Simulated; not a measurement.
# LaBAl2Ru2, LDA: a self-consistent calculation at fixed positions

Program: an electronic-structure code (development build), plane waves with its own PAW datasets. The cell is a slab in vacuum. It was generated, and needn't be a real material.

## Input

Lengths are in Å, energies in eV and positions fractional. Keys for the starting density, mixing and convergence are left out.

```yaml
crystal:
  lattice:
    - [6.991329, 0.0, 0.0]
    - [-0.090284, 4.226467, 0.0]
    - [0.0, 0.0, 19.60153581]
  atoms:
    - { symbol: La, position: [0.642933, 0.006743, 0.47869488] }
    - { symbol: B, position: [0.318458, 0.002701, 0.56636051] }
    - { symbol: Al, position: [0.30494, 0.49861, 0.43363949] }
    - { symbol: Al, position: [0.979544, 0.506973, 0.51958372] }
    - { symbol: Ru, position: [0.136658, 0.002791, 0.47434243] }
    - { symbol: Ru, position: [0.315916, 0.491588, 0.56398003] }
kpoints:
  mp_grid: { grid: [3, 4, 1], shift: [0.5, 0.0, 0.0] }
magnetization:
  spin_polarized: false
scf:
  occupations: { method: fermi_dirac }
hamiltonian:
  pseudopotentials: { kind: paw }
  xc: lda
efield:
  axis: 3
  dipole_correction: true
basis:
  ecutwfc: 420
```

## Result

- Free energy: -18763.2987 eV per cell, -3127.2164 eV per atom (its zero depends on the PAW datasets)
- Energy extrapolated to zero smearing: -18763.1924 eV per cell
- Valence electrons: 52
- k-points at the start of the run: 7
- Spin: not polarised

Electrons near each atom are the smooth valence density's integral over a sphere (radii in Å: La 1.40, B 1.15, Al 1.40, Ru 1.40). The spheres may overlap, only waves up to 11 Å⁻¹ are summed, and the values aren't ionic charges.

| Atom | Electrons |
|---|---|
| La 1 | 8.14 |
| B 2 | 2.73 |
| Al 3 | 2.13 |
| Al 4 | 2.17 |
| Ru 5 | 15.18 |
| Ru 6 | 15.21 |

Long-wave Fourier components of the smooth valence density, as its integral over the cell times exp(-iG·r), in electrons:

| h k l | d, Å | Re | Im |
|---|---|---|---|
| 0 0 1 | 19.602 | -48.9 | 2.63 |
| 0 0 2 | 9.801 | 40.5 | -4.36 |
| 1 0 0 | 6.990 | -1.43 | -21.7 |
| 1 0 1 | 6.584 | 5.15 | 17.0 |
| 1 0 -1 | 6.584 | -3.44 | 22.9 |
| 0 0 3 | 6.534 | -29.2 | 4.52 |
| 1 0 2 | 5.691 | -6.89 | -9.78 |
| 1 0 -2 | 5.691 | 8.20 | -20.6 |
| 0 0 4 | 4.900 | 17.5 | -2.90 |
| 1 0 3 | 4.773 | 6.43 | 1.88 |
| 1 0 -3 | 4.773 | -11.6 | 15.8 |
| 0 1 0 | 4.226 | 5.65 | -1.13 |
| 0 1 1 | 4.131 | -6.05 | -5.19 |
| 0 1 -1 | 4.131 | -6.44 | 7.29 |

This state isn't known to be the ground state.
